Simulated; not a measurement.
# Cu4Se8Fe4, a composed functional: a self-consistent calculation at fixed positions

Program: an electronic-structure code (development build), plane waves with its own PAW datasets. The cell is a crystal's, with a point defect. It was generated, and needn't be a real material.

## Input

Lengths are in Å, energies in eV and positions fractional. Keys for the starting density, mixing and convergence are left out.

```yaml
crystal:
  lattice:
    - [5.544029, 0.002743, -0.000351]
    - [0.002743, 5.550784, 0.001545]
    - [-0.0007, 0.003088, 11.078198]
  atoms:
    - { symbol: Cu, position: [0.021366, 0.029485, 0.98165] }
    - { symbol: Cu, position: [0.029503, 0.036938, 0.463421] }
    - { symbol: Se, position: [0.016737, 0.943942, 0.271388] }
    - { symbol: Cu, position: [0.016524, 0.997007, 0.740394] }
    - { symbol: Fe, position: [0.036533, 0.524419, 0.979879] }
    - { symbol: Fe, position: [0.519106, 0.988803, 0.998227] }
    - { symbol: Fe, position: [0.017241, 0.480733, 0.528856] }
    - { symbol: Fe, position: [0.507929, 0.068414, 0.475777] }
    - { symbol: Se, position: [0.300774, 0.233087, 0.093907] }
    - { symbol: Se, position: [0.252106, 0.739361, 0.857017] }
    - { symbol: Se, position: [0.779086, 0.758637, 0.115585] }
    - { symbol: Se, position: [0.738568, 0.217542, 0.878099] }
    - { symbol: Se, position: [0.208182, 0.728792, 0.38091] }
    - { symbol: Se, position: [0.249173, 0.241782, 0.642618] }
    - { symbol: Cu, position: [0.763125, 0.248833, 0.373076] }
    - { symbol: Se, position: [0.732253, 0.711121, 0.647745] }
kpoints:
  mp_grid: { grid: [3, 3, 2], shift: [0.0, 0.0, 0.5] }
magnetization:
  spin_polarized: false
scf:
  occupations: { method: fermi_dirac }
  lower_state_search: "off"
hamiltonian:
  pseudopotentials: { kind: paw }
  xc: { exchange: pbe, correlation: none }
basis:
  ecutwfc: 420
```

## Result

- Free energy: -87519.8458 eV per cell, -5469.9904 eV per atom (its zero depends on the PAW datasets)
- Energy extrapolated to zero smearing: -87519.5011 eV per cell
- Valence electrons: 268
- k-points at the start of the run: 9
- Spin: not polarised

Electrons near each atom are the smooth valence density's integral over a sphere (radii in Å: Cu 1.40, Se 1.40, Fe 1.40). The spheres may overlap, only waves up to 11 Å⁻¹ are summed, and the values aren't ionic charges.

| Atom | Electrons |
|---|---|
| Cu 1 | 19.01 |
| Cu 2 | 19.24 |
| Se 3 | 15.74 |
| Cu 4 | 18.89 |
| Fe 5 | 15.70 |
| Fe 6 | 16.14 |
| Fe 7 | 15.72 |
| Fe 8 | 15.49 |
| Se 9 | 15.28 |
| Se 10 | 15.24 |
| Se 11 | 15.17 |
| Se 12 | 15.28 |
| Se 13 | 15.67 |
| Se 14 | 15.29 |
| Cu 15 | 18.88 |
| Se 16 | 14.90 |

Long-wave Fourier components of the smooth valence density, as its integral over the cell times exp(-iG·r), in electrons:

| h k l | d, Å | Re | Im |
|---|---|---|---|
| 0 0 1 | 11.078 | -0.57 | 8.38 |
| 0 1 0 | 5.551 | 63.0 | -10.2 |
| 1 0 0 | 5.544 | 65.5 | -6.98 |
| 0 0 2 | 5.539 | 54.9 | 21.3 |
| 0 1 1 | 4.964 | 5.04 | 6.33 |
| 0 1 -1 | 4.962 | 5.04 | 15.4 |
| 1 0 -1 | 4.958 | -14.4 | -4.12 |
| 1 0 1 | 4.958 | -1.35 | 2.27 |
| 1 1 0 | 3.925 | 12.0 | 9.62 |
| 0 1 2 | 3.922 | 9.25 | -2.96 |
| 1 -1 0 | 3.921 | 4.46 | -10.8 |
| 0 1 -2 | 3.920 | -2.66 | -37.9 |
| 1 0 -2 | 3.919 | 1.60 | -18.2 |
| 1 0 2 | 3.918 | -1.04 | 7.04 |

This state isn't known to be the ground state.
